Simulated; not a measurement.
# Ir4Er4Si4, PBE: a self-consistent calculation at fixed positions

Program: an electronic-structure code (development build), plane waves with its own PAW datasets. The cell is strained, with displaced atoms. It was generated, and needn't be a real material.

## Input

Lengths are in Å, energies in eV and positions fractional. Keys for the starting density, mixing and convergence are left out.

```yaml
crystal:
  lattice:
    - [6.604741, -0.026741, -0.029033]
    - [-0.016524, 4.056209, -0.005937]
    - [-0.032116, -0.010629, 7.270824]
  atoms:
    - { symbol: Ir, position: [0.30697, 0.279, 0.466266] }
    - { symbol: Ir, position: [0.178868, 0.772509, 0.898014] }
    - { symbol: Ir, position: [0.846126, 0.249136, 0.026965] }
    - { symbol: Ir, position: [0.657813, 0.716115, 0.585257] }
    - { symbol: Er, position: [0.97281, 0.203336, 0.694497] }
    - { symbol: Er, position: [0.489352, 0.823577, 0.14566] }
    - { symbol: Er, position: [0.481837, 0.213969, 0.798116] }
    - { symbol: Er, position: [0.960873, 0.734958, 0.286492] }
    - { symbol: Si, position: [0.188902, 0.290272, 0.102808] }
    - { symbol: Si, position: [0.286232, 0.774735, 0.586584] }
    - { symbol: Si, position: [0.684435, 0.243179, 0.378346] }
    - { symbol: Si, position: [0.786217, 0.752862, 0.908085] }
kpoints:
  mp_grid: { grid: [3, 5, 3], shift: [0.5, 0.5, 0.5] }
magnetization:
  spin_polarized: false
scf:
  occupations: { method: fermi_dirac }
  lower_state_search: "off"
hamiltonian:
  pseudopotentials: { kind: paw }
  xc: pbe
basis:
  ecutwfc: 420
```

## Result

- Free energy: -98635.4948 eV per cell, -8219.6246 eV per atom (its zero depends on the PAW datasets)
- Energy extrapolated to zero smearing: -98634.5024 eV per cell
- Valence electrons: 172
- k-points at the start of the run: 23
- Spin: not polarised

Electrons near each atom are the smooth valence density's integral over a sphere (radii in Å: Ir 1.40, Er 1.40, Si 1.40). The spheres may overlap, only waves up to 11 Å⁻¹ are summed, and the values aren't ionic charges.

| Atom | Electrons |
|---|---|
| Ir 1 | 16.41 |
| Ir 2 | 16.34 |
| Ir 3 | 16.60 |
| Ir 4 | 16.23 |
| Er 5 | 20.46 |
| Er 6 | 20.31 |
| Er 7 | 20.46 |
| Er 8 | 20.26 |
| Si 9 | 3.85 |
| Si 10 | 4.50 |
| Si 11 | 3.63 |
| Si 12 | 4.40 |

Long-wave Fourier components of the smooth valence density, as its integral over the cell times exp(-iG·r), in electrons:

| h k l | d, Å | Re | Im |
|---|---|---|---|
| 0 0 1 | 7.271 | 6.24 | 13.2 |
| 1 0 0 | 6.604 | 0.75 | 1.88 |
| 1 0 -1 | 4.910 | -4.10 | 4.81 |
| 1 0 1 | 4.867 | 2.51 | -2.61 |
| 0 1 0 | 4.056 | 11.7 | -0.92 |
| 0 0 2 | 3.635 | -12.0 | -7.79 |
| 0 1 -1 | 3.547 | -26.6 | 0.70 |
| 0 1 1 | 3.538 | 44.8 | 8.97 |
| 1 -1 0 | 3.469 | -2.70 | 0.47 |
| 1 1 0 | 3.444 | -7.39 | -3.89 |
| 2 0 0 | 3.302 | 30.6 | 16.2 |
| 1 0 -2 | 3.197 | -26.7 | -11.7 |
| 1 0 2 | 3.173 | 11.8 | 5.18 |
| 1 -1 -1 | 3.133 | -34.8 | -1.05 |

This state isn't known to be the ground state.
